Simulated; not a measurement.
# Ba2Co2S4, PBE: a self-consistent calculation at fixed positions

Program: an electronic-structure code (development build), plane waves with its own PAW datasets. The cell is strained, with displaced atoms. It was generated, and needn't be a real material.

## Input

Lengths are in Å, energies in eV and positions fractional. Keys for the starting density, mixing and convergence are left out.

```yaml
crystal:
  lattice:
    - [4.606812, 0.01536, 0.019607]
    - [0.01536, 4.642216, -0.00383]
    - [0.038381, -0.007496, 9.108031]
  atoms:
    - { symbol: Ba, position: [0.268945, 0.230121, 0.668894] }
    - { symbol: Ba, position: [0.687123, 0.72708, 0.306787] }
    - { symbol: Co, position: [0.259095, 0.239252, 0.11583] }
    - { symbol: Co, position: [0.744568, 0.786561, 0.913528] }
    - { symbol: S, position: [0.257493, 0.243773, 0.328357] }
    - { symbol: S, position: [0.742687, 0.73402, 0.652767] }
    - { symbol: S, position: [0.746493, 0.282096, 0.999269] }
    - { symbol: S, position: [0.245303, 0.749535, 0.998936] }
kpoints:
  mp_grid: { grid: [4, 4, 2], shift: [0.5, 0.5, 0.5] }
magnetization:
  spin_polarized: false
scf:
  occupations: { method: cold, width: 0.2365 }
  lower_state_search: "off"
hamiltonian:
  pseudopotentials: { kind: paw }
  xc: pbe
basis:
  ecutwfc: 420
```

## Result

- Free energy: -25767.1132 eV per cell, -3220.8891 eV per atom (its zero depends on the PAW datasets)
- Energy extrapolated to zero smearing: -25767.1465 eV per cell
- Valence electrons: 78
- k-points at the start of the run: 16
- Spin: not polarised

Electrons near each atom are the smooth valence density's integral over a sphere (radii in Å: Ba 1.40, Co 1.39, S 1.32). The spheres may overlap, only waves up to 11 Å⁻¹ are summed, and the values aren't ionic charges.

| Atom | Electrons |
|---|---|
| Ba 1 | 7.34 |
| Ba 2 | 7.35 |
| Co 3 | 16.86 |
| Co 4 | 16.46 |
| S 5 | 5.69 |
| S 6 | 5.31 |
| S 7 | 5.23 |
| S 8 | 5.24 |

Long-wave Fourier components of the smooth valence density, as its integral over the cell times exp(-iG·r), in electrons:

| h k l | d, Å | Re | Im |
|---|---|---|---|
| 0 0 1 | 9.108 | 24.2 | -3.24 |
| 0 1 0 | 4.642 | 3.11 | -0.25 |
| 1 0 0 | 4.607 | -4.78 | -0.35 |
| 0 0 2 | 4.554 | 5.49 | -3.22 |
| 0 1 -1 | 4.139 | 16.7 | -0.21 |
| 0 1 1 | 4.133 | -11.1 | 3.57 |
| 1 0 1 | 4.125 | -14.2 | 3.73 |
| 1 0 -1 | 4.097 | 14.6 | 0.32 |
| 1 1 0 | 3.281 | -33.5 | -0.51 |
| 1 -1 0 | 3.259 | 33.4 | 0.63 |
| 0 1 -2 | 3.254 | 25.8 | 2.91 |
| 1 0 2 | 3.252 | -23.5 | 4.33 |
| 0 1 2 | 3.248 | -23.5 | 5.64 |
| 1 0 -2 | 3.225 | 25.9 | 4.77 |

This state isn't known to be the ground state.
